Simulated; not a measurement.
# Ca4Au8Ge7, a composed functional: a self-consistent calculation at fixed positions

Program: an electronic-structure code (development build), plane waves with its own PAW datasets. The cell is a crystal's, with a point defect. It was generated, and needn't be a real material.

## Input

Lengths are in Å, energies in eV and positions fractional. Keys for the starting density, mixing and convergence are left out.

```yaml
crystal:
  lattice:
    - [-2.262425, 2.179226, 5.173112]
    - [6.814923, 2.160435, 5.193223]
    - [2.243633, 6.781056, -5.286642]
  atoms:
    - { symbol: Ca, position: [0.003057, 0.99287, 0.032778] }
    - { symbol: Ca, position: [0.486197, 0.506434, 0.997233] }
    - { symbol: Ca, position: [0.491568, 0.009489, 0.486353] }
    - { symbol: Ca, position: [0.023486, 0.513024, 0.505658] }
    - { symbol: Au, position: [0.00022, 0.129945, 0.615682] }
    - { symbol: Au, position: [0.4822, 0.634051, 0.620551] }
    - { symbol: Au, position: [0.489891, 0.121698, 0.123232] }
    - { symbol: Au, position: [0.009533, 0.608514, 0.125305] }
    - { symbol: Au, position: [0.010922, 0.372906, 0.870112] }
    - { symbol: Au, position: [0.499952, 0.873093, 0.870379] }
    - { symbol: Au, position: [0.465068, 0.386079, 0.37231] }
    - { symbol: Au, position: [0.00581, 0.853687, 0.364424] }
    - { symbol: Ge, position: [0.382407, 0.698629, 0.321102] }
    - { symbol: Ge, position: [0.377099, 0.200307, 0.812622] }
    - { symbol: Ge, position: [0.871366, 0.686673, 0.811662] }
    - { symbol: Ge, position: [0.117649, 0.310962, 0.197202] }
    - { symbol: Ge, position: [0.631423, 0.788083, 0.17986] }
    - { symbol: Ge, position: [0.62668, 0.307967, 0.690047] }
    - { symbol: Ge, position: [0.126158, 0.815976, 0.701929] }
kpoints:
  mp_grid: { grid: [4, 2, 2], shift: [0.5, 0.0, 0.5] }
magnetization:
  spin_polarized: false
scf:
  occupations: { method: fermi_dirac }
  lower_state_search: "off"
hamiltonian:
  pseudopotentials: { kind: paw }
  xc: { exchange: r2scan, correlation: pbesol }
basis:
  ecutwfc: 500
```

## Result

- Free energy: -142884.1429 eV per cell, -7520.2180 eV per atom (its zero depends on the PAW datasets)
- Energy extrapolated to zero smearing: -142884.0199 eV per cell
- Valence electrons: 290
- k-points at the start of the run: 8
- Spin: not polarised

Electrons near each atom are the smooth valence density's integral over a sphere (radii in Å: Ca 1.40, Au 1.40, Ge 1.40). The spheres may overlap, only waves up to 11 Å⁻¹ are summed, and the values aren't ionic charges.

| Atom | Electrons |
|---|---|
| Ca 1 | 8.30 |
| Ca 2 | 8.28 |
| Ca 3 | 8.28 |
| Ca 4 | 8.29 |
| Au 5 | 17.84 |
| Au 6 | 17.99 |
| Au 7 | 17.85 |
| Au 8 | 18.01 |
| Au 9 | 17.97 |
| Au 10 | 17.97 |
| Au 11 | 17.92 |
| Au 12 | 17.93 |
| Ge 13 | 13.18 |
| Ge 14 | 13.07 |
| Ge 15 | 13.07 |
| Ge 16 | 13.02 |
| Ge 17 | 13.09 |
| Ge 18 | 13.03 |
| Ge 19 | 13.07 |

Long-wave Fourier components of the smooth valence density, as its integral over the cell times exp(-iG·r), in electrons:

| h k l | d, Å | Re | Im |
|---|---|---|---|
| 0 1 0 | 8.334 | -9.63 | 15.0 |
| 0 0 1 | 8.305 | 4.67 | 9.49 |
| 0 1 1 | 6.363 | 14.3 | -0.10 |
| 1 0 -1 | 5.502 | 12.9 | 1.88 |
| 0 1 -1 | 5.497 | -9.63 | -8.60 |
| 1 1 0 | 5.420 | -15.1 | 6.51 |
| 1 0 0 | 5.395 | -8.16 | -18.6 |
| 1 1 -1 | 5.205 | -92.2 | -14.1 |
| 0 2 0 | 4.167 | -34.4 | 5.17 |
| 1 -1 -1 | 4.154 | -24.8 | 7.89 |
| 0 0 2 | 4.153 | -31.1 | -7.02 |
| 1 1 1 | 4.077 | -28.9 | 7.61 |
| 1 0 -2 | 4.059 | -8.21 | 13.4 |
| 1 2 0 | 4.000 | 5.90 | 9.67 |

This state isn't known to be the ground state.
